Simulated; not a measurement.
# Pd4In4Eu4, r2SCAN: a self-consistent calculation at fixed positions

Program: an electronic-structure code (development build), plane waves with its own PAW datasets. The cell matches entry 1524227 of the Crystallography Open Database, at 0.970 times its volume per atom.

## Input

Lengths are in Å, energies in eV and positions fractional. Keys for the starting density, mixing and convergence are left out.

```yaml
crystal:
  lattice:
    - [7.399126, 0.0, 0.0]
    - [0.0, 4.41928, 0.0]
    - [0.0, 0.0, 8.443557]
  atoms:
    - { symbol: Pd, position: [0.1417, 0.25, 0.0623] }
    - { symbol: Pd, position: [0.3583, 0.75, 0.5623] }
    - { symbol: Pd, position: [0.6417, 0.25, 0.4377] }
    - { symbol: Pd, position: [0.8583, 0.75, 0.9377] }
    - { symbol: In, position: [0.2717, 0.25, 0.3741] }
    - { symbol: In, position: [0.2283, 0.75, 0.8741] }
    - { symbol: In, position: [0.7717, 0.25, 0.1259] }
    - { symbol: In, position: [0.7283, 0.75, 0.6259] }
    - { symbol: Eu, position: [0.0348, 0.25, 0.6771] }
    - { symbol: Eu, position: [0.4652, 0.75, 0.1771] }
    - { symbol: Eu, position: [0.5348, 0.25, 0.8229] }
    - { symbol: Eu, position: [0.9652, 0.75, 0.3229] }
kpoints:
  mp_grid: { grid: [3, 4, 2], shift: [0.5, 0.0, 0.0] }
magnetization:
  spin_polarized: false
scf:
  occupations: { method: cold, width: 0.1247 }
hamiltonian:
  pseudopotentials: { kind: paw }
  xc: r2scan
basis:
  ecutwfc: 500
```

## Result

- Free energy: -85488.6420 eV per cell, -7124.0535 eV per atom (its zero depends on the PAW datasets)
- Energy extrapolated to zero smearing: -85488.6272 eV per cell
- Valence electrons: 192
- k-points at the start of the run: 14 (the crystal's symmetry wasn't imposed)
- Spin: not polarised

Electrons near each atom are the smooth valence density's integral over a sphere (radii in Å: Pd 1.40, In 1.40, Eu 1.40). The spheres may overlap, only waves up to 11 Å⁻¹ are summed, and the values aren't ionic charges.

| Atom | Electrons |
|---|---|
| Pd 1 | 17.26 |
| Pd 2 | 17.26 |
| Pd 3 | 17.26 |
| Pd 4 | 17.26 |
| In 5 | 11.68 |
| In 6 | 11.68 |
| In 7 | 11.68 |
| In 8 | 11.68 |
| Eu 9 | 14.71 |
| Eu 10 | 14.71 |
| Eu 11 | 14.71 |
| Eu 12 | 14.71 |

Long-wave Fourier components of the smooth valence density, as its integral over the cell times exp(-iG·r), in electrons:

| h k l | d, Å | Re | Im |
|---|---|---|---|
| 1 0 1 | 5.565 | 16.8 | 0.00 |
| 1 0 -1 | 5.565 | 16.8 | 0.00 |
| 0 0 2 | 4.222 | 10.5 | 0.00 |
| 0 1 1 | 3.915 | -5.61 | 0.00 |
| 0 1 -1 | 3.915 | 5.62 | 0.00 |
| 2 0 0 | 3.700 | -4.78 | 0.00 |
| 1 0 2 | 3.667 | -1.97 | 0.00 |
| 1 0 -2 | 3.667 | 1.97 | 0.00 |
| 1 1 1 | 3.461 | -9.47 | 0.00 |
| 1 1 -1 | 3.461 | -9.47 | 0.00 |
| 1 -1 1 | 3.461 | 9.47 | 0.00 |
| 1 -1 -1 | 3.461 | 9.47 | 0.00 |
| 2 0 1 | 3.389 | 3.44 | 0.00 |
| 2 0 -1 | 3.389 | -3.44 | 0.00 |

This state isn't known to be the ground state.
